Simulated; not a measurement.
# Ge2Hf2O8, PBE with spin-orbit coupling: a self-consistent calculation at fixed positions

Program: an electronic-structure code (development build), plane waves with its own PAW datasets. The cell is strained, with displaced atoms. It was generated, and needn't be a real material.

## Input

Lengths are in Å, energies in eV and positions fractional. Keys for the starting density, mixing and convergence are left out.

```yaml
crystal:
  lattice:
    - [0.013058, 4.857156, -0.012889]
    - [4.772114, 0.013058, 0.022239]
    - [2.368579, 2.449021, -5.203959]
  atoms:
    - { symbol: Ge, position: [0.000862, 0.006907, 0.995611] }
    - { symbol: Ge, position: [0.74443, 0.245658, 0.501892] }
    - { symbol: Hf, position: [0.495841, 0.48505, 0.01107] }
    - { symbol: Hf, position: [0.239983, 0.751935, 0.497506] }
    - { symbol: O, position: [0.257413, 0.358533, 0.840369] }
    - { symbol: O, position: [0.102321, 0.158769, 0.335412] }
    - { symbol: O, position: [0.910003, 0.817134, 0.838549] }
    - { symbol: O, position: [0.565338, 0.495943, 0.334721] }
    - { symbol: O, position: [0.499247, 0.90942, 0.660813] }
    - { symbol: O, position: [0.643315, 0.096914, 0.1628] }
    - { symbol: O, position: [0.842811, 0.431474, 0.66375] }
    - { symbol: O, position: [0.184334, 0.741128, 0.163001] }
kpoints:
  mp_grid: { grid: [4, 4, 4], shift: [0.5, 0.0, 0.5] }
magnetization:
  noncollinear: true
  spin_orbit: true
scf:
  occupations: { method: fermi_dirac }
hamiltonian:
  pseudopotentials: { kind: paw_fr }
  xc: pbe
basis:
  ecutwfc: 420
```

## Result

- Free energy: -44619.6638 eV per cell, -3718.3053 eV per atom (its zero depends on the PAW datasets)
- Energy extrapolated to zero smearing: -44619.6638 eV per cell
- Valence electrons: 128
- k-points at the start of the run: 32
- Spin: spinor wavefunctions, with every site's spin moment under 0.01 μB

Electrons near each atom are the smooth valence density's integral over a sphere (radii in Å: Ge 1.40, Hf 1.40, O 0.95). The spheres may overlap, only waves up to 11 Å⁻¹ are summed, and the values aren't ionic charges.

| Atom | Electrons |
|---|---|
| Ge 1 | 14.83 |
| Ge 2 | 15.19 |
| Hf 3 | 24.36 |
| Hf 4 | 24.21 |
| O 5 | 5.84 |
| O 6 | 5.88 |
| O 7 | 5.86 |
| O 8 | 5.87 |
| O 9 | 5.87 |
| O 10 | 5.88 |
| O 11 | 5.85 |
| O 12 | 5.84 |

Long-wave Fourier components of the smooth valence density, as the integral over the cell of the density times exp(-iG·r), in electrons:

| h k l | d, Å | Re | Im |
|---|---|---|---|
| 0 0 1 | 5.208 | 0.18 | -1.58 |
| 1 0 1 | 4.411 | -11.0 | 10.5 |
| 1 0 0 | 4.393 | -8.71 | -10.1 |
| 0 1 0 | 4.354 | -8.89 | 6.24 |
| 0 1 1 | 4.323 | -10.1 | -9.45 |
| 1 1 1 | 3.413 | 0.06 | -0.57 |
| 1 -1 0 | 3.395 | -0.51 | -2.79 |
| 1 1 0 | 2.859 | 51.0 | 3.88 |
| 1 -1 1 | 2.857 | 50.3 | -0.23 |
| 1 1 2 | 2.851 | 50.3 | 1.81 |
| 1 0 2 | 2.832 | -0.68 | 0.07 |
| 1 -1 -1 | 2.831 | 51.6 | 1.50 |
| 0 1 -1 | 2.820 | -3.22 | -5.79 |
| 1 0 -1 | 2.818 | -2.45 | 0.16 |

This state isn't known to be the ground state.
